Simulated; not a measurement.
# Bi2Ag2Eu2, r2SCAN: a self-consistent calculation at fixed positions

Program: an electronic-structure code (development build), plane waves with its own PAW datasets. The cell matches entry 7209318 of the Crystallography Open Database, at 1.018 times its volume per atom.

## Input

Lengths are in Å, energies in eV and positions fractional. Keys for the starting density, mixing and convergence are left out.

```yaml
crystal:
  lattice:
    - [4.9054, 0.0, 0.0]
    - [-2.4527, 4.248205, 0.0]
    - [0.0, 0.0, 8.186395]
  atoms:
    - { symbol: Bi, position: [0.3333, 0.6667, 0.25] }
    - { symbol: Bi, position: [0.6666, 0.3333, 0.75] }
    - { symbol: Ag, position: [0.3333, 0.6667, 0.75] }
    - { symbol: Ag, position: [0.6666, 0.3333, 0.25] }
    - { symbol: Eu, position: [0.0, 0.0, 0.0] }
    - { symbol: Eu, position: [0.0, 0.0, 0.5] }
kpoints:
  mp_grid: { grid: [4, 4, 3], shift: [0.0, 0.0, 0.5] }
magnetization:
  spin_polarized: false
scf:
  occupations: { method: fermi_dirac, width: 0.0907 }
  lower_state_search: standard
hamiltonian:
  pseudopotentials: { kind: paw }
  xc: r2scan
basis:
  ecutwfc: 500
```

## Result

- Free energy: -57579.1353 eV per cell, -9596.5226 eV per atom (its zero depends on the PAW datasets)
- Energy extrapolated to zero smearing: -57578.9982 eV per cell
- Valence electrons: 102
- k-points at the start of the run: 26 (the crystal's symmetry wasn't imposed)
- Spin: not polarised

Electrons near each atom are the smooth valence density's integral over a sphere (radii in Å: Bi 1.40, Ag 1.40, Eu 1.40). The spheres may overlap, only waves up to 11 Å⁻¹ are summed, and the values aren't ionic charges.

| Atom | Electrons |
|---|---|
| Bi 1 | 13.00 |
| Bi 2 | 13.00 |
| Ag 3 | 18.10 |
| Ag 4 | 18.10 |
| Eu 5 | 14.67 |
| Eu 6 | 14.67 |

Long-wave Fourier components of the smooth valence density, as its integral over the cell times exp(-iG·r), in electrons:

| h k l | d, Å | Re | Im |
|---|---|---|---|
| 0 1 0 | 4.248 | -1.49 | 0.00 |
| 1 0 0 | 4.248 | -1.50 | -0.01 |
| 1 -1 0 | 4.248 | -1.50 | -0.01 |
| 0 0 2 | 4.093 | -27.0 | 0.00 |
| 0 1 1 | 3.771 | -8.14 | 0.00 |
| 0 1 -1 | 3.771 | 8.14 | 0.00 |
| 1 0 1 | 3.771 | 8.14 | 0.00 |
| 1 0 -1 | 3.771 | -8.14 | 0.00 |
| 1 -1 1 | 3.771 | -8.14 | 0.00 |
| 1 -1 -1 | 3.771 | 8.14 | 0.00 |
| 0 1 2 | 2.948 | 39.1 | 0.00 |
| 0 1 -2 | 2.948 | 39.1 | 0.00 |
| 1 0 2 | 2.948 | 39.2 | 0.01 |
| 1 0 -2 | 2.948 | 39.2 | 0.01 |

This state isn't known to be the ground state.
